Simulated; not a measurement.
# Ir2Cl2B2F8, a composed functional: a self-consistent calculation at fixed positions

Program: an electronic-structure code (development build), plane waves with its own PAW datasets. The cell is a known structure type with other elements put in, then strained and with its atoms displaced. It was generated, and needn't be a real material.

## Input

Lengths are in Å, energies in eV and positions fractional. Keys for the starting density, mixing and convergence are left out.

```yaml
crystal:
  lattice:
    - [4.96718, -0.059371, 0.002254]
    - [-0.106193, 8.852779, 0.053731]
    - [0.002041, 0.027202, 4.434861]
  atoms:
    - { symbol: Ir, position: [0.987591, 0.699586, 0.991996] }
    - { symbol: Ir, position: [0.497434, 0.298682, 0.473991] }
    - { symbol: Cl, position: [0.507853, 0.521957, 0.98294] }
    - { symbol: Cl, position: [0.005511, 0.481038, 0.480236] }
    - { symbol: B, position: [0.508275, 0.872525, 0.407884] }
    - { symbol: B, position: [0.988552, 0.118325, 0.913902] }
    - { symbol: F, position: [0.506355, 0.847578, 0.098263] }
    - { symbol: F, position: [0.998824, 0.154675, 0.580147] }
    - { symbol: F, position: [0.277243, 0.800436, 0.472096] }
    - { symbol: F, position: [0.213687, 0.205573, 0.976459] }
    - { symbol: F, position: [0.724829, 0.79833, 0.462258] }
    - { symbol: F, position: [0.780682, 0.195027, 0.996419] }
    - { symbol: F, position: [0.499965, 0.009967, 0.486266] }
    - { symbol: F, position: [0.000398, 0.990886, 0.986833] }
kpoints:
  mp_grid: { grid: [4, 2, 4], shift: [0.5, 0.0, 0.0] }
magnetization:
  spin_polarized: false
scf:
  occupations: { method: fermi_dirac, width: 0.0153 }
  lower_state_search: "off"
hamiltonian:
  pseudopotentials: { kind: paw }
  xc: { exchange: r2scan, correlation: pbesol }
basis:
  ecutwfc: 500
```

## Result

- Free energy: -32895.5377 eV per cell, -2349.6813 eV per atom (its zero depends on the PAW datasets)
- Energy extrapolated to zero smearing: -32895.5319 eV per cell
- Valence electrons: 110
- k-points at the start of the run: 16
- Spin: not polarised

Electrons near each atom are the smooth valence density's integral over a sphere (radii in Å: Ir 1.40, Cl 1.28, B 1.15, F 0.96). The spheres may overlap, only waves up to 11 Å⁻¹ are summed, and the values aren't ionic charges.

| Atom | Electrons |
|---|---|
| Ir 1 | 15.07 |
| Ir 2 | 15.04 |
| Cl 3 | 6.06 |
| Cl 4 | 6.02 |
| B 5 | 7.86 |
| B 6 | 7.81 |
| F 7 | 6.91 |
| F 8 | 6.82 |
| F 9 | 6.94 |
| F 10 | 6.90 |
| F 11 | 6.96 |
| F 12 | 6.95 |
| F 13 | 6.98 |
| F 14 | 7.05 |

Long-wave Fourier components of the smooth valence density, as its integral over the cell times exp(-iG·r), in electrons:

| h k l | d, Å | Re | Im |
|---|---|---|---|
| 0 1 0 | 8.850 | 11.1 | 0.07 |
| 1 0 0 | 4.966 | 0.49 | 1.49 |
| 0 0 1 | 4.435 | 0.05 | -3.75 |
| 0 2 0 | 4.425 | -23.3 | -0.48 |
| 1 -1 0 | 4.376 | 1.47 | -6.14 |
| 1 1 0 | 4.287 | -1.39 | 6.58 |
| 0 1 1 | 3.984 | 7.06 | 8.09 |
| 0 1 -1 | 3.946 | -7.44 | 8.77 |
| 1 -2 0 | 3.344 | -1.55 | 25.0 |
| 1 0 1 | 3.310 | 22.5 | 12.1 |
| 1 0 -1 | 3.306 | 20.5 | -8.69 |
| 1 2 0 | 3.265 | 0.99 | -25.1 |
| 0 2 1 | 3.152 | 10.3 | -16.4 |
| 1 -1 -1 | 3.123 | 10.0 | -5.61 |

This state isn't known to be the ground state.
